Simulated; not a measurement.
# N3OCH7, a composed functional: a self-consistent calculation at fixed positions

Program: an electronic-structure code (development build), plane waves with its own PAW datasets. The system is an isolated atom, molecule or cluster in a periodic box.

## Input

Lengths are in Å, energies in eV and positions fractional. Keys for the starting density, mixing and convergence are left out.

```yaml
crystal:
  lattice:
    - [11.542087, 0.0, 0.0]
    - [0.0, 12.95383, 0.0]
    - [0.0, 0.0, 10.020651]
  atoms:
    - { symbol: "N", position: [0.414937942, 0.533463805, 0.472107434] }
    - { symbol: O, position: [0.49194399, 0.49549489, 0.562791695] }
    - { symbol: "N", position: [0.500851853, 0.388719103, 0.512779195] }
    - { symbol: C, position: [0.436729451, 0.647020309, 0.510929172] }
    - { symbol: "N", position: [0.556669433, 0.37451032, 0.405770721] }
    - { symbol: H, position: [0.339450628, 0.517455279, 0.506648405] }
    - { symbol: H, position: [0.409317033, 0.37117979, 0.503426089] }
    - { symbol: H, position: [0.410342973, 0.661403891, 0.609010577] }
    - { symbol: H, position: [0.510022093, 0.670412037, 0.474488418] }
    - { symbol: H, position: [0.373561524, 0.697543625, 0.445045645] }
    - { symbol: H, position: [0.573035498, 0.302456375, 0.390989423] }
    - { symbol: H, position: [0.660549372, 0.399088232, 0.454226198] }
kpoints:
  mp_grid: { grid: [1, 1, 1], shift: [0, 0, 0] }
magnetization:
  spin_polarized: false
scf:
  occupations: { method: gaussian, width: 0.0143 }
hamiltonian:
  pseudopotentials: { kind: paw }
  xc: { exchange: pbesol, correlation: pbesol, exx: { coeff: 0.288 } }
basis:
  ecutwfc: 420
```

## Result

- Free energy: -2056.1119 eV per cell, -171.3427 eV per atom (its zero depends on the PAW datasets)
- Valence electrons: 32
- k-points at the start of the run: 1
- Spin: not polarised

Electrons near each atom are the smooth valence density's integral over a sphere (radii in Å: N 1.02, O 0.95, C 1.06, H 0.66). The spheres may overlap, only waves up to 11 Å⁻¹ are summed, and the values aren't ionic charges.

| Atom | Electrons |
|---|---|
| N 1 | 5.62 |
| O 2 | 5.94 |
| N 3 | 5.76 |
| C 4 | 4.68 |
| N 5 | 5.66 |
| H 6 | 1.10 |
| H 7 | 0.87 |
| H 8 | 0.93 |
| H 9 | 1.04 |
| H 10 | 0.78 |
| H 11 | 1.07 |
| H 12 | 0.59 |

Long-wave Fourier components of the smooth valence density, as its integral over the cell times exp(-iG·r), in electrons:

| h k l | d, Å | Re | Im |
|---|---|---|---|
| 0 1 0 | 12.954 | -24.3 | -2.14 |
| 1 0 0 | 11.542 | -28.3 | -3.70 |
| 0 0 1 | 10.021 | -28.7 | -1.33 |
| 1 1 0 | 8.617 | 26.1 | 5.36 |
| 1 -1 0 | 8.617 | 17.2 | 0.80 |
| 0 1 1 | 7.926 | 19.6 | 1.80 |
| 0 1 -1 | 7.926 | 24.2 | 1.13 |
| 1 0 1 | 7.567 | 26.6 | 4.59 |
| 1 0 -1 | 7.567 | 24.1 | 2.90 |
| 1 1 1 | 6.534 | -22.0 | -5.67 |
| 1 1 -1 | 6.534 | -24.5 | -3.77 |
| 1 -1 1 | 6.534 | -18.3 | -0.51 |
| 1 -1 -1 | 6.534 | -12.9 | -2.38 |
| 0 2 0 | 6.477 | 8.53 | 4.10 |

This state isn't known to be the ground state.
